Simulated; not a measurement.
# Be2Li2Sb2SeNd, PBE: a self-consistent calculation at fixed positions

Program: an electronic-structure code (development build), plane waves with its own PAW datasets. The cell is a stack of two films. It was generated, and needn't be a real material.

## Input

Lengths are in Å, energies in eV and positions fractional. Keys for the starting density, mixing and convergence are left out.

```yaml
crystal:
  lattice:
    - [6.149239, -0.183551, -0.024318]
    - [-0.120908, 4.162318, 0.033425]
    - [-0.025071, 0.052313, 6.517617]
  atoms:
    - { symbol: Be, position: [0.617812, 0.174642, 0.49107] }
    - { symbol: Be, position: [0.144388, 0.612624, 0.292427] }
    - { symbol: Li, position: [0.804358, 0.13501, 0.108147] }
    - { symbol: Li, position: [0.293142, 0.123261, 0.082535] }
    - { symbol: Sb, position: [0.02746, 0.106725, 0.482561] }
    - { symbol: Sb, position: [0.52368, 0.652881, 0.282025] }
    - { symbol: Se, position: [0.454655, 0.762, 0.823877] }
    - { symbol: Nd, position: [0.975544, 0.723614, 0.836476] }
kpoints:
  mp_grid: { grid: [3, 4, 3], shift: [0.5, 0.0, 0.5] }
magnetization:
  spin_polarized: true
  magnetic_field: 50.69
scf:
  occupations: { method: fermi_dirac }
hamiltonian:
  pseudopotentials: { kind: paw }
  xc: pbe
basis:
  ecutwfc: 420
```

## Result

- Free energy: -26364.4404 eV per cell, -3295.5551 eV per atom (its zero depends on the PAW datasets)
- Energy extrapolated to zero smearing: -26364.3285 eV per cell
- Valence electrons: 70
- k-points at the start of the run: 19
- Spin: collinear
- Total spin moment of the cell: about 4.1 μB

Electrons near each atom are the smooth valence density's integral over a sphere (radii in Å: Be 1.31, Li 1.40, Sb 1.40, Se 1.40, Nd 1.40). The spheres may overlap, only waves up to 11 Å⁻¹ are summed, and the values aren't ionic charges. The spin moments are the program's own, from other spheres that don't overlap.

| Atom | Electrons | Spin moment, μB |
|---|---|---|
| Be 1 | 1.55 | 0.01 |
| Be 2 | 1.83 | 0.02 |
| Li 3 | 2.73 | 0.07 |
| Li 4 | 2.82 | 0.02 |
| Sb 5 | 13.30 | -0.01 |
| Sb 6 | 13.24 | 0.00 |
| Se 7 | 14.95 | -0.03 |
| Nd 8 | 11.64 | 3.42 |

Long-wave Fourier components of the smooth valence density, as its integral over the cell times exp(-iG·r), in electrons:

| h k l | d, Å | Re | Im |
|---|---|---|---|
| 0 0 1 | 6.517 | -0.92 | 4.13 |
| 1 0 0 | 6.141 | -2.70 | -2.94 |
| 1 0 -1 | 4.485 | -12.2 | -5.88 |
| 1 0 1 | 4.454 | -6.14 | 5.67 |
| 0 1 0 | 4.157 | 4.52 | 20.7 |
| 1 -1 0 | 3.540 | 10.0 | 15.4 |
| 0 1 1 | 3.530 | -16.0 | 15.7 |
| 0 1 -1 | 3.480 | 6.23 | 8.43 |
| 1 1 0 | 3.352 | 11.2 | -19.1 |
| 0 0 2 | 3.258 | -8.46 | 18.3 |
| 1 -1 -1 | 3.134 | -14.4 | 5.19 |
| 1 -1 1 | 3.088 | -6.49 | -14.3 |
| 2 0 0 | 3.071 | 29.8 | 3.32 |
| 1 1 1 | 2.991 | -10.8 | 1.19 |

This state isn't known to be the ground state. An open f shell has many self-consistent states, and a run often ends in a higher one.
